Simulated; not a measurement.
# Rb7Hg7F21, PBE: a self-consistent calculation at fixed positions

Program: an electronic-structure code (development build), plane waves with its own PAW datasets. The cell is a slab in vacuum. It was generated, and needn't be a real material.

## Input

Lengths are in Å, energies in eV and positions fractional. Keys for the starting density, mixing and convergence are left out.

```yaml
crystal:
  lattice:
    - [4.699414, 0.0, 0.0]
    - [0.104725, -4.54466, 0.0]
    - [0.0, 0.0, 46.23444834]
  atoms:
    - { symbol: Rb, position: [0.00297, 0.025526, 0.23249404] }
    - { symbol: Rb, position: [0.035147, 0.027654, 0.32993644] }
    - { symbol: Rb, position: [0.021227, 0.05032, 0.42870996] }
    - { symbol: Rb, position: [0.030105, 0.020958, 0.52668004] }
    - { symbol: Rb, position: [0.026798, 0.078316, 0.6231854] }
    - { symbol: Rb, position: [0.05167, 0.113146, 0.7184805] }
    - { symbol: Rb, position: [0.067439, 0.12153, 0.8161544] }
    - { symbol: Hg, position: [0.501215, 0.499805, 0.1838456] }
    - { symbol: Hg, position: [0.532268, 0.52799, 0.28319786] }
    - { symbol: Hg, position: [0.524955, 0.544855, 0.38036366] }
    - { symbol: Hg, position: [0.56736, 0.559929, 0.47818736] }
    - { symbol: Hg, position: [0.516348, 0.616818, 0.57485952] }
    - { symbol: Hg, position: [0.571996, 0.581065, 0.6713853] }
    - { symbol: Hg, position: [0.56255, 0.649333, 0.76662423] }
    - { symbol: F, position: [0.994948, 0.52556, 0.18572056] }
    - { symbol: F, position: [0.030277, 0.536151, 0.28530516] }
    - { symbol: F, position: [0.00809, 0.527172, 0.38175264] }
    - { symbol: F, position: [0.04695, 0.564378, 0.47544173] }
    - { symbol: F, position: [0.036352, 0.564874, 0.57243136] }
    - { symbol: F, position: [0.056588, 0.571145, 0.67191553] }
    - { symbol: F, position: [0.087262, 0.619485, 0.76684977] }
    - { symbol: F, position: [0.523763, 0.486177, 0.23719462] }
    - { symbol: F, position: [0.487256, 0.523531, 0.33279016] }
    - { symbol: F, position: [0.538757, 0.53837, 0.43125302] }
    - { symbol: F, position: [0.521634, 0.561964, 0.52023472] }
    - { symbol: F, position: [0.552749, 0.597367, 0.61966953] }
    - { symbol: F, position: [0.587134, 0.607213, 0.71802346] }
    - { symbol: F, position: [0.571866, 0.616236, 0.81602588] }
    - { symbol: F, position: [0.479273, 0.994326, 0.18936238] }
    - { symbol: F, position: [0.49233, 0.012458, 0.28452982] }
    - { symbol: F, position: [0.529219, 0.049683, 0.3805143] }
    - { symbol: F, position: [0.508819, 0.038008, 0.47809799] }
    - { symbol: F, position: [0.532733, 0.064362, 0.57335139] }
    - { symbol: F, position: [0.557274, 0.09421, 0.66893331] }
    - { symbol: F, position: [0.564021, 0.118392, 0.76899282] }
kpoints:
  mp_grid: { grid: [4, 4, 1], shift: [0.5, 0.0, 0.0] }
magnetization:
  spin_polarized: false
scf:
  occupations: { method: gaussian, width: 0.1223 }
  lower_state_search: "off"
hamiltonian:
  pseudopotentials: { kind: paw }
  xc: pbe
efield:
  axis: 3
  dipole_correction: true
  amplitude: -0.144
basis:
  ecutwfc: 420
```

## Result

- Free energy: -136549.0486 eV per cell, -3901.4014 eV per atom (its zero depends on the PAW datasets)
- Energy extrapolated to zero smearing: -136549.0316 eV per cell
- Valence electrons: 350
- k-points at the start of the run: 8
- Spin: not polarised

Electrons near each atom are the smooth valence density's integral over a sphere (radii in Å: Rb 1.40, Hg 1.40, F 0.96). The spheres may overlap, only waves up to 11 Å⁻¹ are summed, and the values aren't ionic charges.

| Atom | Electrons |
|---|---|
| Rb 1 | 7.43 |
| Rb 2 | 7.43 |
| Rb 3 | 7.43 |
| Rb 4 | 7.44 |
| Rb 5 | 7.43 |
| Rb 6 | 7.43 |
| Rb 7 | 7.42 |
| Hg 8 | 18.27 |
| Hg 9 | 18.44 |
| Hg 10 | 18.39 |
| Hg 11 | 18.64 |
| Hg 12 | 18.55 |
| Hg 13 | 18.44 |
| Hg 14 | 18.45 |
| F 15 | 6.61 |
| F 16 | 6.65 |
| F 17 | 6.65 |
| F 18 | 6.66 |
| F 19 | 6.65 |
| F 20 | 6.65 |
| F 21 | 6.65 |
| F 22 | 6.67 |
| F 23 | 6.66 |
| F 24 | 6.65 |
| F 25 | 6.72 |
| F 26 | 6.68 |
| F 27 | 6.68 |
| F 28 | 6.63 |
| F 29 | 6.62 |
| F 30 | 6.66 |
| F 31 | 6.65 |
| F 32 | 6.66 |
| F 33 | 6.69 |
| F 34 | 6.66 |
| F 35 | 6.67 |

Long-wave Fourier components of the smooth valence density, as its integral over the cell times exp(-iG·r), in electrons:

| h k l | d, Å | Re | Im |
|---|---|---|---|
| 0 0 1 | 46.234 | -140 | -6.35 |
| 0 0 2 | 23.117 | -73.6 | -7.85 |
| 0 0 3 | 15.412 | -6.53 | -1.93 |
| 0 0 4 | 11.559 | 33.6 | 8.08 |
| 0 0 5 | 9.247 | 30.4 | 10.7 |
| 0 0 6 | 7.706 | 8.54 | 4.50 |
| 0 0 7 | 6.605 | -17.4 | -13.8 |
| 0 0 8 | 5.779 | -24.5 | -22.1 |
| 0 0 9 | 5.137 | -11.7 | -13.4 |
| 1 0 0 | 4.698 | -109 | 25.6 |
| 1 0 1 | 4.674 | 32.5 | -3.86 |
| 1 0 -1 | 4.674 | 54.1 | -20.9 |
| 0 0 10 | 4.623 | 24.8 | 104 |
| 1 0 2 | 4.604 | 25.1 | 0.77 |

This state isn't known to be the ground state.
